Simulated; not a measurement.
# AuF5Cu, PBEsol with spin-orbit coupling: a self-consistent calculation at fixed positions

Program: an electronic-structure code (development build), plane waves with its own PAW datasets. The cell is strained, with displaced atoms. It was generated, and needn't be a real material.

## Input

Lengths are in Å, energies in eV and positions fractional. Keys for the starting density, mixing and convergence are left out.

```yaml
crystal:
  lattice:
    - [5.58086, -0.074084, -0.019717]
    - [-0.034219, 4.837145, -0.041147]
    - [-0.567255, -1.106738, 3.423411]
  atoms:
    - { symbol: Au, position: [0.997413, 0.001171, 0.99178] }
    - { symbol: F, position: [0.134841, 0.263157, 0.798803] }
    - { symbol: F, position: [0.860273, 0.725514, 0.19169] }
    - { symbol: F, position: [0.495789, 0.499302, 0.5019] }
    - { symbol: F, position: [0.692581, 0.13925, 0.89273] }
    - { symbol: F, position: [0.308173, 0.871804, 0.124616] }
    - { symbol: Cu, position: [0.507275, 0.503583, 0.007768], spin: 1, spin_axis: [0.88708, 0.45177, 0.09483] }
kpoints:
  mp_grid: { grid: [4, 4, 5], shift: [0.0, 0.5, 0.0] }
magnetization:
  noncollinear: true
  spin_orbit: true
scf:
  occupations: { method: fermi_dirac, width: 0.1313 }
hamiltonian:
  pseudopotentials: { kind: paw_fr }
  xc: pbesol
basis:
  ecutwfc: 420
```

## Result

- Free energy: -23629.5808 eV per cell, -3375.6544 eV per atom (its zero depends on the PAW datasets)
- Energy extrapolated to zero smearing: -23629.5116 eV per cell
- Valence electrons: 73
- k-points at the start of the run: 80
- Spin: spinor wavefunctions, with every site's spin moment under 0.01 μB

Electrons near each atom are the smooth valence density's integral over a sphere (radii in Å: Au 1.40, F 0.96, Cu 1.40). The spheres may overlap, only waves up to 11 Å⁻¹ are summed, and the values aren't ionic charges.

| Atom | Electrons |
|---|---|
| Au 1 | 18.64 |
| F 2 | 6.74 |
| F 3 | 6.71 |
| F 4 | 6.74 |
| F 5 | 6.75 |
| F 6 | 6.71 |
| Cu 7 | 19.01 |

Long-wave Fourier components of the smooth valence density, as its integral over the cell times exp(-iG·r), in electrons:

| h k l | d, Å | Re | Im |
|---|---|---|---|
| 1 0 0 | 5.499 | -3.86 | 1.00 |
| 0 1 0 | 4.586 | -0.97 | -0.10 |
| 1 -1 0 | 3.655 | 31.6 | -0.45 |
| 0 0 1 | 3.412 | 34.2 | -0.38 |
| 1 1 0 | 3.402 | 29.2 | -1.42 |
| 0 1 -1 | 3.282 | -7.90 | -1.09 |
| 1 0 -1 | 3.148 | 1.22 | 0.04 |
| 1 1 -1 | 2.967 | 21.7 | -1.01 |
| 2 0 0 | 2.750 | 20.4 | -0.65 |
| 1 0 1 | 2.701 | 2.26 | 3.02 |
| 1 -1 1 | 2.690 | 4.65 | -0.09 |
| 2 -1 0 | 2.438 | 1.18 | 1.01 |
| 0 1 1 | 2.397 | 18.3 | 1.00 |
| 2 0 -1 | 2.344 | -1.18 | -1.48 |

This state isn't known to be the ground state.
